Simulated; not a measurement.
# Rh3Zr, HSE06: a self-consistent calculation at fixed positions

Program: an electronic-structure code (development build), plane waves with its own PAW datasets. The cell is a known structure type with other elements put in, at an estimated volume. It was generated, and needn't be a real material.

## Input

Lengths are in Å, energies in eV and positions fractional. Keys for the starting density, mixing and convergence are left out.

```yaml
crystal:
  lattice:
    - [3.870884, 0.0, 0.0]
    - [0.0, 3.870884, 0.0]
    - [0.0, 0.0, 3.870884]
  atoms:
    - { symbol: Rh, position: [0.0, 0.5, 0.5] }
    - { symbol: Rh, position: [0.5, 0.0, 0.5] }
    - { symbol: Rh, position: [0.5, 0.5, 0.0] }
    - { symbol: Zr, position: [0.0, 0.0, 0.0] }
kpoints:
  mp_grid: { grid: [3, 3, 3], shift: [0, 0, 0] }
magnetization:
  spin_polarized: false
scf:
  occupations: { method: fermi_dirac, width: 0.0381 }
hamiltonian:
  pseudopotentials: { kind: paw }
  xc: hse06
basis:
  ecutwfc: 420
```

## Result

The hybrid ran on the mesh above. Its free energy and density were then corrected to a 5×5×5 mesh, by adding the change that a PBE run showed between the two meshes.

- Free energy: -23403.5324 eV per cell, -5850.8831 eV per atom (its zero depends on the PAW datasets)
- Valence electrons: 63
- k-points at the start of the run: 4
- Spin: not polarised

Electrons near each atom are the smooth valence density's integral over a sphere (radii in Å: Rh 1.40, Zr 1.40). The spheres may overlap, only waves up to 11 Å⁻¹ are summed, and the values aren't ionic charges.

| Atom | Electrons |
|---|---|
| Rh 1 | 16.55 |
| Rh 2 | 16.55 |
| Rh 3 | 16.55 |
| Zr 4 | 10.30 |

Long-wave Fourier components of the smooth valence density, as its integral over the cell times exp(-iG·r), in electrons:

| h k l | d, Å | Re | Im |
|---|---|---|---|
| 0 0 1 | 3.871 | -5.19 | 0.00 |
| 0 1 0 | 3.871 | -5.19 | 0.00 |
| 1 0 0 | 3.871 | -5.19 | 0.00 |
| 0 1 1 | 2.737 | -4.59 | 0.00 |
| 0 1 -1 | 2.737 | -4.59 | 0.00 |
| 1 0 1 | 2.737 | -4.59 | 0.00 |
| 1 0 -1 | 2.737 | -4.59 | 0.00 |
| 1 1 0 | 2.737 | -4.59 | 0.00 |
| 1 -1 0 | 2.737 | -4.59 | 0.00 |
| 1 1 1 | 2.235 | 27.1 | 0.00 |
| 1 1 -1 | 2.235 | 27.1 | 0.00 |
| 1 -1 1 | 2.235 | 27.1 | 0.00 |
| 1 -1 -1 | 2.235 | 27.1 | 0.00 |
| 0 0 2 | 1.935 | 21.8 | 0.00 |

This state isn't known to be the ground state.
